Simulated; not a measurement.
# Tl4Ca2O7F, PBE: a self-consistent calculation at fixed positions

Program: an electronic-structure code (development build), plane waves with its own PAW datasets. The cell is a crystal's, with a point defect. It was generated, and needn't be a real material.

## Input

Lengths are in Å, energies in eV and positions fractional. Keys for the starting density, mixing and convergence are left out.

```yaml
crystal:
  lattice:
    - [3.391502, 0.004922, -0.005478]
    - [1.687594, -5.588389, -0.008731]
    - [0.017263, -0.011394, -11.099158]
  atoms:
    - { symbol: Tl, position: [0.352598, 0.283023, 0.928531] }
    - { symbol: Tl, position: [0.647441, 0.739198, 0.438199] }
    - { symbol: Tl, position: [0.659064, 0.755727, 0.062815] }
    - { symbol: Tl, position: [0.413355, 0.237036, 0.573943] }
    - { symbol: Ca, position: [0.146864, 0.75859, 0.755013] }
    - { symbol: Ca, position: [0.87413, 0.190208, 0.267546] }
    - { symbol: O, position: [0.238517, 0.40894, 0.370243] }
    - { symbol: O, position: [0.760615, 0.579707, 0.853012] }
    - { symbol: O, position: [0.640752, 0.622906, 0.634626] }
    - { symbol: O, position: [0.275629, 0.434661, 0.129636] }
    - { symbol: O, position: [0.020052, 0.98556, 0.007782] }
    - { symbol: O, position: [0.99614, 0.993407, 0.501986] }
    - { symbol: F, position: [0.515802, 0.041593, 0.729326] }
    - { symbol: O, position: [0.559549, 0.940224, 0.245745] }
kpoints:
  mp_grid: { grid: [6, 3, 2], shift: [0.5, 0.0, 0.0] }
magnetization:
  spin_polarized: true
scf:
  occupations: { method: methfessel_paxton, width: 0.1989 }
hamiltonian:
  pseudopotentials: { kind: paw }
  xc: pbe
total_charge: -1
basis:
  ecutwfc: 420
```

## Result

- Free energy: -54178.1482 eV per cell, -3869.8677 eV per atom (its zero depends on the PAW datasets)
- Energy extrapolated to zero smearing: -54178.1461 eV per cell
- Valence electrons: 122
- k-points at the start of the run: 18
- Spin: collinear, with every site's spin moment under 0.01 μB

Electrons near each atom are the smooth valence density's integral over a sphere (radii in Å: Tl 1.40, Ca 1.40, O 0.95, F 0.96). The spheres may overlap, only waves up to 11 Å⁻¹ are summed, and the values aren't ionic charges.

| Atom | Electrons |
|---|---|
| Tl 1 | 11.25 |
| Tl 2 | 11.24 |
| Tl 3 | 11.28 |
| Tl 4 | 11.37 |
| Ca 5 | 8.83 |
| Ca 6 | 8.73 |
| O 7 | 5.51 |
| O 8 | 5.59 |
| O 9 | 5.57 |
| O 10 | 5.48 |
| O 11 | 5.58 |
| O 12 | 5.61 |
| F 13 | 6.77 |
| O 14 | 5.63 |

Long-wave Fourier components of the smooth valence density, as its integral over the cell times exp(-iG·r), in electrons:

| h k l | d, Å | Re | Im |
|---|---|---|---|
| 0 0 1 | 11.099 | -1.75 | 2.71 |
| 0 1 0 | 5.591 | 5.54 | 3.23 |
| 0 0 2 | 5.550 | 7.95 | -0.84 |
| 0 1 1 | 4.997 | -6.88 | -0.61 |
| 0 1 -1 | 4.989 | 0.54 | 3.03 |
| 0 1 2 | 3.943 | 0.74 | -4.09 |
| 0 1 -2 | 3.934 | -4.29 | 5.27 |
| 0 0 3 | 3.700 | 3.01 | -2.00 |
| 1 0 0 | 3.248 | -15.3 | 2.68 |
| 1 1 0 | 3.243 | -18.4 | 5.76 |
| 1 0 1 | 3.119 | 9.04 | -7.51 |
| 1 1 1 | 3.116 | -4.31 | 1.33 |
| 1 0 -1 | 3.115 | -1.85 | 2.70 |
| 1 1 -1 | 3.110 | 1.95 | 1.71 |

This state isn't known to be the ground state.
